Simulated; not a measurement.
# Bi2Mg2Ba, HSE06: a self-consistent calculation at fixed positions

Program: an electronic-structure code (development build), plane waves with its own PAW datasets. The cell matches entry 7221204 of the Crystallography Open Database, at 0.987 times its volume per atom.

## Input

Lengths are in Å, energies in eV and positions fractional. Keys for the starting density, mixing and convergence are left out.

```yaml
crystal:
  lattice:
    - [2.419219, 4.190207, 0.0]
    - [-2.419219, 4.190207, 0.0]
    - [0.0, 0.0, 8.183531]
  atoms:
    - { symbol: Bi, position: [0.3333, 0.3334, 0.2641] }
    - { symbol: Bi, position: [0.6667, 0.6666, 0.7359] }
    - { symbol: Mg, position: [0.3333, 0.3334, 0.6274] }
    - { symbol: Mg, position: [0.6667, 0.6666, 0.3726] }
    - { symbol: Ba, position: [0.0, 0.0, 0.0] }
kpoints:
  mp_grid: { grid: [3, 3, 1], shift: [0, 0, 0] }
magnetization:
  spin_polarized: false
scf:
  occupations: { method: fermi_dirac }
hamiltonian:
  pseudopotentials: { kind: paw }
  xc: hse06
basis:
  ecutwfc: 420
```

## Result

The hybrid ran on the mesh above. Its free energy and density were then corrected to a 4×4×3 mesh, by adding the change that a PBE run showed between the two meshes.

- Free energy: -34606.9024 eV per cell, -6921.3805 eV per atom (its zero depends on the PAW datasets)
- Valence electrons: 60
- k-points at the start of the run: 4
- Spin: not polarised

Electrons near each atom are the smooth valence density's integral over a sphere (radii in Å: Bi 1.40, Mg 1.40, Ba 1.40). The spheres may overlap, only waves up to 11 Å⁻¹ are summed, and the values aren't ionic charges.

| Atom | Electrons |
|---|---|
| Bi 1 | 13.06 |
| Bi 2 | 13.06 |
| Mg 3 | 8.84 |
| Mg 4 | 8.84 |
| Ba 5 | 7.35 |

Long-wave Fourier components of the smooth valence density, as its integral over the cell times exp(-iG·r), in electrons:

| h k l | d, Å | Re | Im |
|---|---|---|---|
| 0 0 1 | 8.184 | -7.06 | 0.00 |
| 0 1 0 | 4.190 | -13.3 | 0.00 |
| 1 0 0 | 4.190 | -13.3 | 0.00 |
| 1 1 0 | 4.190 | -13.3 | 0.00 |
| 0 0 2 | 4.092 | -15.8 | 0.00 |
| 0 1 1 | 3.730 | 3.64 | 0.00 |
| 0 1 -1 | 3.730 | 18.3 | 0.00 |
| 1 0 1 | 3.730 | 3.63 | 0.00 |
| 1 0 -1 | 3.730 | 18.3 | 0.00 |
| 1 1 1 | 3.730 | 18.3 | 0.00 |
| 1 1 -1 | 3.730 | 3.63 | 0.00 |
| 0 1 2 | 2.928 | 1.31 | 0.00 |
| 0 1 -2 | 2.928 | 20.8 | 0.00 |
| 1 0 2 | 2.928 | 1.30 | 0.00 |

This state isn't known to be the ground state.
